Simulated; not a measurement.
# Ge2Fe2Dy, PBE +U: a self-consistent calculation at fixed positions

Program: an electronic-structure code (development build), plane waves with its own PAW datasets. The cell is strained, with displaced atoms. It was generated, and needn't be a real material.

## Input

Lengths are in Å, energies in eV and positions fractional. Keys for the starting density, mixing and convergence are left out.

```yaml
crystal:
  lattice:
    - [0.164082, 4.064448, -0.10332]
    - [3.911193, 0.164082, 0.044998]
    - [1.978226, 2.25068, -5.231932]
  atoms:
    - { symbol: Ge, position: [0.361437, 0.367633, 0.249744] }
    - { symbol: Ge, position: [0.653793, 0.60796, 0.755965] }
    - { symbol: Fe, position: [0.763234, 0.201161, 0.504374] }
    - { symbol: Fe, position: [0.237771, 0.760651, 0.493702] }
    - { symbol: Dy, position: [0.988061, 0.952142, 0.987856] }
kpoints:
  mp_grid: { grid: [5, 5, 4], shift: [0.0, 0.0, 0.0] }
magnetization:
  spin_polarized: true
scf:
  occupations: { method: methfessel_paxton, width: 0.0188 }
hamiltonian:
  pseudopotentials: { kind: paw }
  xc: pbe
  hubbard:
    projectors: all-electron-ortho-atomic
    sites:
      - { species: Dy, l: f, u_eff: 4.53 }
      - { species: Fe, l: d, u_eff: 2.64 }
basis:
  ecutwfc: 420
```

## Result

- Free energy: -28153.4179 eV per cell, -5630.6836 eV per atom (its zero depends on the PAW datasets)
- Energy extrapolated to zero smearing: -28153.4179 eV per cell
- Valence electrons: 80
- k-points at the start of the run: 51
- Spin: collinear
- Total spin moment of the cell: about 0.1 μB

Electrons near each atom are the smooth valence density's integral over a sphere (radii in Å: Ge 1.40, Fe 1.40, Dy 1.40). The spheres may overlap, only waves up to 11 Å⁻¹ are summed, and the values aren't ionic charges. The spin moments are the program's own, from other spheres that don't overlap.

| Atom | Electrons | Spin moment, μB |
|---|---|---|
| Ge 1 | 13.45 | -0.03 |
| Ge 2 | 13.49 | -0.03 |
| Fe 3 | 15.88 | 2.57 |
| Fe 4 | 15.92 | 2.54 |
| Dy 5 | 17.74 | -5.06 |

Long-wave Fourier components of the smooth valence density, as its integral over the cell times exp(-iG·r), in electrons:

| h k l | d, Å | Re | Im |
|---|---|---|---|
| 0 0 1 | 5.196 | -11.2 | 1.09 |
| 1 0 1 | 3.843 | -6.19 | 3.37 |
| 1 0 0 | 3.707 | 3.22 | 1.70 |
| 0 1 0 | 3.683 | 2.67 | 3.61 |
| 0 1 1 | 3.621 | -5.68 | 3.84 |
| 1 1 1 | 2.934 | 7.62 | 2.81 |
| 1 0 2 | 2.704 | 24.8 | 1.74 |
| 1 -1 0 | 2.700 | 8.45 | -2.26 |
| 0 1 -1 | 2.624 | 18.3 | 3.09 |
| 0 0 2 | 2.598 | 13.9 | 2.58 |
| 1 1 2 | 2.576 | 32.6 | 8.20 |
| 1 0 -1 | 2.566 | 23.8 | -0.42 |
| 0 1 2 | 2.557 | 24.6 | 5.61 |
| 1 1 0 | 2.534 | 28.6 | 6.31 |

This state isn't known to be the ground state. An open f shell has many self-consistent states, and a run often ends in a higher one.
